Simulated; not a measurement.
# Br4Ag4, PBE: a self-consistent calculation at fixed positions

Program: an electronic-structure code (development build), plane waves with its own PAW datasets. The cell is a known structure type with other elements put in, then strained and with its atoms displaced. It was generated, and needn't be a real material.

## Input

Lengths are in Å, energies in eV and positions fractional. Keys for the starting density, mixing and convergence are left out.

```yaml
crystal:
  lattice:
    - [4.412992, -0.008179, -0.038519]
    - [-0.008179, 4.316239, -0.008363]
    - [-0.108905, -0.023646, 12.208942]
  atoms:
    - { symbol: Br, position: [0.249565, 0.269304, 0.156779] }
    - { symbol: Br, position: [0.2329, 0.187444, 0.653931] }
    - { symbol: Br, position: [0.731216, 0.77188, 0.341678] }
    - { symbol: Br, position: [0.762353, 0.743816, 0.843882] }
    - { symbol: Ag, position: [0.024426, 0.033955, 0.998487] }
    - { symbol: Ag, position: [0.499723, 0.010567, 0.509917] }
    - { symbol: Ag, position: [0.488525, 0.473082, 0.008807] }
    - { symbol: Ag, position: [0.990701, 0.520104, 0.498958] }
kpoints:
  mp_grid: { grid: [4, 4, 2], shift: [0.0, 0.5, 0.5] }
magnetization:
  spin_polarized: false
scf:
  occupations: { method: fermi_dirac, width: 0.06 }
  lower_state_search: "off"
hamiltonian:
  pseudopotentials: { kind: paw }
  xc: pbe
basis:
  ecutwfc: 420
```

## Result

- Free energy: -41496.6020 eV per cell, -5187.0753 eV per atom (its zero depends on the PAW datasets)
- Energy extrapolated to zero smearing: -41496.6020 eV per cell
- Valence electrons: 104
- k-points at the start of the run: 16
- Spin: not polarised

Electrons near each atom are the smooth valence density's integral over a sphere (radii in Å: Br 1.40, Ag 1.40). The spheres may overlap, only waves up to 11 Å⁻¹ are summed, and the values aren't ionic charges.

| Atom | Electrons |
|---|---|
| Br 1 | 6.28 |
| Br 2 | 6.21 |
| Br 3 | 6.10 |
| Br 4 | 6.06 |
| Ag 5 | 18.09 |
| Ag 6 | 18.17 |
| Ag 7 | 18.12 |
| Ag 8 | 17.99 |

Long-wave Fourier components of the smooth valence density, as its integral over the cell times exp(-iG·r), in electrons:

| h k l | d, Å | Re | Im |
|---|---|---|---|
| 0 0 1 | 12.207 | -0.01 | 0.07 |
| 0 0 2 | 6.104 | 58.9 | -3.50 |
| 1 0 0 | 4.412 | 0.16 | -2.62 |
| 0 1 0 | 4.316 | 1.60 | -4.57 |
| 1 0 -1 | 4.173 | 0.17 | -5.18 |
| 1 0 1 | 4.127 | 0.01 | -3.14 |
| 0 1 -1 | 4.074 | -1.49 | -9.77 |
| 0 0 3 | 4.069 | 0.03 | 0.83 |
| 0 1 1 | 4.064 | -2.12 | -3.50 |
| 1 0 -2 | 3.606 | 14.0 | -5.81 |
| 1 0 2 | 3.546 | -13.7 | 0.69 |
| 0 1 -2 | 3.531 | 13.1 | -4.02 |
| 0 1 2 | 3.518 | -14.1 | -5.45 |
| 1 -1 0 | 3.091 | 11.7 | -3.81 |

This state isn't known to be the ground state.
